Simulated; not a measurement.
# TeC2O2H5, HSE06: a self-consistent calculation at fixed positions

Program: an electronic-structure code (development build), plane waves with its own PAW datasets. The cell is a known structure type with other elements put in, at an estimated volume, with no exact symmetry. It was generated, and needn't be a real material.

## Input

Lengths are in Å, energies in eV and positions fractional. Keys for the starting density, mixing and convergence are left out.

```yaml
crystal:
  lattice:
    - [0.76775, 3.344582, 2.746751]
    - [2.41713, -3.499235, 2.746751]
    - [3.244527, 3.499235, -2.746751]
  atoms:
    - { symbol: Te, position: [0.46058, 0.03012, 0.93218] }
    - { symbol: C, position: [0.879, 0.76, 0.415] }
    - { symbol: C, position: [0.605, 0.716, 0.679] }
    - { symbol: O, position: [0.898, 0.547, 0.149] }
    - { symbol: O, position: [0.06, 0.011, 0.485] }
    - { symbol: H, position: [0.389, 0.574, 0.591] }
    - { symbol: H, position: [0.727, 0.585, 0.768] }
    - { symbol: H, position: [0.336, 0.994, 0.132] }
    - { symbol: H, position: [0.2783, 0.1207, 0.867] }
    - { symbol: H, position: [0.667, 0.193, 0.974] }
kpoints:
  mp_grid: { grid: [3, 3, 2], shift: [0, 0, 0] }
magnetization:
  spin_polarized: false
scf:
  occupations: { method: fermi_dirac }
hamiltonian:
  pseudopotentials: { kind: paw }
  xc: hse06
basis:
  ecutwfc: 420
```

## Result

The hybrid ran on the mesh above. Its free energy and density were then corrected to a 4×4×4 mesh, by adding the change that a PBE run showed between the two meshes.

- Free energy: -8673.4401 eV per cell, -867.3440 eV per atom (its zero depends on the PAW datasets)
- Valence electrons: 41
- k-points at the start of the run: 10
- Spin: not polarised

Electrons near each atom are the smooth valence density's integral over a sphere (radii in Å: Te 1.40, C 1.06, O 0.95, H 0.66). The spheres may overlap, only waves up to 11 Å⁻¹ are summed, and the values aren't ionic charges.

| Atom | Electrons |
|---|---|
| Te 1 | 16.44 |
| C 2 | 4.53 |
| C 3 | 4.74 |
| O 4 | 5.77 |
| O 5 | 5.77 |
| H 6 | 0.73 |
| H 7 | 0.72 |
| H 8 | 1.24 |
| H 9 | 1.25 |
| H 10 | 1.26 |

Long-wave Fourier components of the smooth valence density, as its integral over the cell times exp(-iG·r), in electrons:

| h k l | d, Å | Re | Im |
|---|---|---|---|
| 0 0 1 | 4.808 | 6.35 | 3.01 |
| 0 1 0 | 4.574 | 11.9 | 4.48 |
| 0 1 -1 | 4.343 | 3.27 | -12.5 |
| 1 0 0 | 4.226 | -4.11 | 1.67 |
| 1 0 1 | 3.676 | -10.5 | -12.1 |
| 1 -1 1 | 3.421 | -21.8 | -5.59 |
| 1 1 0 | 3.130 | -12.4 | -5.84 |
| 1 -1 0 | 3.079 | -3.56 | -10.0 |
| 1 0 -1 | 2.834 | -12.4 | 8.74 |
| 0 1 1 | 2.783 | 3.17 | 0.99 |
| 1 1 -1 | 2.747 | -14.8 | 0.94 |
| 0 1 -2 | 2.629 | 7.91 | -14.2 |
| 1 -1 2 | 2.566 | 0.53 | -5.73 |
| 1 1 1 | 2.514 | -10.9 | -0.98 |

This state isn't known to be the ground state.
